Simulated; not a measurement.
# Tl2Se4Al2, a composed functional: a self-consistent calculation at fixed positions

Program: an electronic-structure code (development build), plane waves with its own PAW datasets. The cell matches entry 7221238 of the Crystallography Open Database, at 1.001 times its volume per atom.

## Input

Lengths are in Å, energies in eV and positions fractional. Keys for the starting density, mixing and convergence are left out.

```yaml
crystal:
  lattice:
    - [0.0, 0.0, 6.327616]
    - [4.067182, -4.067182, 3.163808]
    - [4.067182, 4.067182, -3.163808]
  atoms:
    - { symbol: Tl, position: [0.25, 0.0, 0.0] }
    - { symbol: Tl, position: [0.75, 0.0, 0.0] }
    - { symbol: Se, position: [0.6667, 0.5, 0.8334] }
    - { symbol: Se, position: [0.1667, 0.1666, 0.5] }
    - { symbol: Se, position: [0.3333, 0.5, 0.1666] }
    - { symbol: Se, position: [0.8333, 0.8334, 0.5] }
    - { symbol: Al, position: [0.75, 0.5, 0.5] }
    - { symbol: Al, position: [0.25, 0.5, 0.5] }
kpoints:
  mp_grid: { grid: [4, 3, 3], shift: [0.0, 0.0, 0.0] }
magnetization:
  spin_polarized: false
scf:
  occupations: { method: fermi_dirac }
  lower_state_search: "off"
hamiltonian:
  pseudopotentials: { kind: paw }
  xc: { exchange: pbe, correlation: vwn5 }
basis:
  ecutwfc: 420
```

## Result

- Free energy: -46221.0153 eV per cell, -5777.6269 eV per atom (its zero depends on the PAW datasets)
- Energy extrapolated to zero smearing: -46221.0151 eV per cell
- Valence electrons: 96
- k-points at the start of the run: 14
- Spin: not polarised

Electrons near each atom are the smooth valence density's integral over a sphere (radii in Å: Tl 1.40, Se 1.40, Al 1.40). The spheres may overlap, only waves up to 11 Å⁻¹ are summed, and the values aren't ionic charges.

| Atom | Electrons |
|---|---|
| Tl 1 | 11.17 |
| Tl 2 | 11.17 |
| Se 3 | 15.11 |
| Se 4 | 15.11 |
| Se 5 | 15.11 |
| Se 6 | 15.11 |
| Al 7 | 2.11 |
| Al 8 | 2.11 |

Long-wave Fourier components of the smooth valence density, as its integral over the cell times exp(-iG·r), in electrons:

| h k l | d, Å | Re | Im |
|---|---|---|---|
| 0 0 1 | 5.752 | 3.31 | 0.00 |
| 0 1 0 | 5.752 | 3.31 | 0.00 |
| 0 1 1 | 4.067 | -5.50 | 0.00 |
| 0 1 -1 | 4.067 | -5.50 | 0.00 |
| 2 1 -1 | 3.164 | 29.7 | 0.00 |
| 1 0 1 | 3.154 | -34.0 | 0.00 |
| 1 0 -2 | 3.154 | 34.0 | 0.00 |
| 1 1 1 | 3.154 | 34.0 | 0.00 |
| 1 1 -2 | 3.154 | -34.0 | 0.00 |
| 1 2 0 | 3.154 | -34.0 | 0.00 |
| 1 2 -1 | 3.154 | 34.0 | 0.00 |
| 1 -1 0 | 3.154 | 34.0 | 0.00 |
| 1 -1 -1 | 3.154 | -34.0 | 0.00 |
| 0 0 2 | 2.876 | 24.4 | 0.00 |

This state isn't known to be the ground state.
